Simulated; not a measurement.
# Tb2O4, PBE: a self-consistent calculation at fixed positions

Program: an electronic-structure code (development build), plane waves with its own PAW datasets. The cell is a known structure type with other elements put in, at an estimated volume. It was generated, and needn't be a real material.

## Input

Lengths are in Å, energies in eV and positions fractional. Keys for the starting density, mixing and convergence are left out.

```yaml
crystal:
  lattice:
    - [2.63631027, 2.63631027, 0.0]
    - [-2.63631027, 2.63631027, 0.0]
    - [0.0, 0.0, 5.27262054]
  atoms:
    - { symbol: Tb, position: [0.0, 0.0, 0.0], spin: 7.0 }
    - { symbol: Tb, position: [0.5, 0.5, 0.5], spin: -7.0 }
    - { symbol: O, position: [0.5, 0.0, 0.25] }
    - { symbol: O, position: [0.0, 0.5, 0.75] }
    - { symbol: O, position: [0.5, 0.0, 0.75] }
    - { symbol: O, position: [0.0, 0.5, 0.25] }
kpoints:
  mp_grid: { grid: [5, 5, 4], shift: [0.0, 0.0, 0.0] }
magnetization:
  spin_polarized: true
scf:
  occupations: { method: fermi_dirac }
hamiltonian:
  pseudopotentials: { kind: paw }
  xc: pbe
basis:
  ecutwfc: 420
```

## Result

- Free energy: -22165.5463 eV per cell, -3694.2577 eV per atom (its zero depends on the PAW datasets)
- Energy extrapolated to zero smearing: -22165.5204 eV per cell
- Valence electrons: 62
- k-points at the start of the run: 18
- Spin: collinear
- Total spin moment of the cell: about 0.0 μB

Electrons near each atom are the smooth valence density's integral over a sphere (radii in Å: Tb 1.40, O 0.95). The spheres may overlap, only waves up to 11 Å⁻¹ are summed, and the values aren't ionic charges. The spin moments are the program's own, from other spheres that don't overlap.

| Atom | Electrons | Spin moment, μB |
|---|---|---|
| Tb 1 | 16.92 | 6.22 |
| Tb 2 | 16.92 | -6.22 |
| O 3 | 5.69 | 0.00 |
| O 4 | 5.69 | 0.00 |
| O 5 | 5.69 | 0.00 |
| O 6 | 5.69 | 0.00 |

Long-wave Fourier components of the smooth valence density, as its integral over the cell times exp(-iG·r), in electrons:

| h k l | d, Å | Re | Im |
|---|---|---|---|
| 0 1 1 | 3.044 | 23.2 | 0.00 |
| 0 1 -1 | 3.044 | 23.2 | 0.00 |
| 1 0 1 | 3.044 | 23.2 | 0.00 |
| 1 0 -1 | 3.044 | 23.2 | 0.00 |
| 0 0 2 | 2.636 | 3.97 | 0.00 |
| 1 1 0 | 2.636 | 3.97 | 0.00 |
| 1 -1 0 | 2.636 | 3.97 | 0.00 |
| 0 2 0 | 1.864 | 24.4 | 0.00 |
| 1 1 2 | 1.864 | 24.4 | 0.00 |
| 1 1 -2 | 1.864 | 24.4 | 0.00 |
| 1 -1 2 | 1.864 | 24.4 | 0.00 |
| 1 -1 -2 | 1.864 | 24.4 | 0.00 |
| 2 0 0 | 1.864 | 24.4 | 0.00 |
| 0 1 3 | 1.590 | 10.2 | 0.00 |

This state isn't known to be the ground state. An open f shell has many self-consistent states, and a run often ends in a higher one.
